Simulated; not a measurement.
# B2Lu, a composed functional: a self-consistent calculation at fixed positions

Program: an electronic-structure code (development build), plane waves with its own PAW datasets. The cell matches entry 1510749 of the Crystallography Open Database, at 1.034 times its volume per atom.

## Input

Lengths are in Å, energies in eV and positions fractional. Keys for the starting density, mixing and convergence are left out.

```yaml
crystal:
  lattice:
    - [3.280366, 0.0, 0.0]
    - [-1.640183, 2.840881, 0.0]
    - [0.0, 0.0, 3.747416]
  atoms:
    - { symbol: B, position: [0.3333, 0.6667, 0.5] }
    - { symbol: B, position: [0.6666, 0.3333, 0.5] }
    - { symbol: Lu, position: [0.0, 0.0, 0.0] }
kpoints:
  mp_grid: { grid: [6, 6, 5], shift: [0.0, 0.0, 0.0] }
magnetization:
  spin_polarized: false
scf:
  occupations: { method: methfessel_paxton, width: 0.0219 }
  lower_state_search: "off"
hamiltonian:
  pseudopotentials: { kind: paw }
  xc: { exchange: r2scan, correlation: pbesol }
basis:
  ecutwfc: 500
```

## Result

- Free energy: -15072.2620 eV per cell, -5024.0873 eV per atom (its zero depends on the PAW datasets)
- Energy extrapolated to zero smearing: -15072.2619 eV per cell
- Valence electrons: 31
- k-points at the start of the run: 39
- Spin: not polarised

Electrons near each atom are the smooth valence density's integral over a sphere (radii in Å: B 1.15, Lu 1.40). The spheres may overlap, only waves up to 11 Å⁻¹ are summed, and the values aren't ionic charges.

| Atom | Electrons |
|---|---|
| B 1 | 3.01 |
| B 2 | 3.01 |
| Lu 3 | 23.11 |

Long-wave Fourier components of the smooth valence density, as its integral over the cell times exp(-iG·r), in electrons:

| h k l | d, Å | Re | Im |
|---|---|---|---|
| 0 0 1 | 3.747 | 15.6 | 0.00 |
| 0 1 0 | 2.841 | 15.3 | 0.00 |
| 1 0 0 | 2.841 | 15.3 | 0.00 |
| 1 -1 0 | 2.841 | 15.3 | 0.00 |
| 0 1 1 | 2.264 | 14.9 | 0.00 |
| 0 1 -1 | 2.264 | 14.9 | 0.00 |
| 1 0 1 | 2.264 | 14.9 | 0.00 |
| 1 0 -1 | 2.264 | 14.9 | 0.00 |
| 1 -1 1 | 2.264 | 14.9 | 0.00 |
| 1 -1 -1 | 2.264 | 14.9 | 0.00 |
| 0 0 2 | 1.874 | 12.2 | 0.00 |
| 1 1 0 | 1.640 | 10.0 | 0.00 |
| 1 -2 0 | 1.640 | 10.0 | 0.00 |
| 2 -1 0 | 1.640 | 10.0 | 0.00 |

This state isn't known to be the ground state.
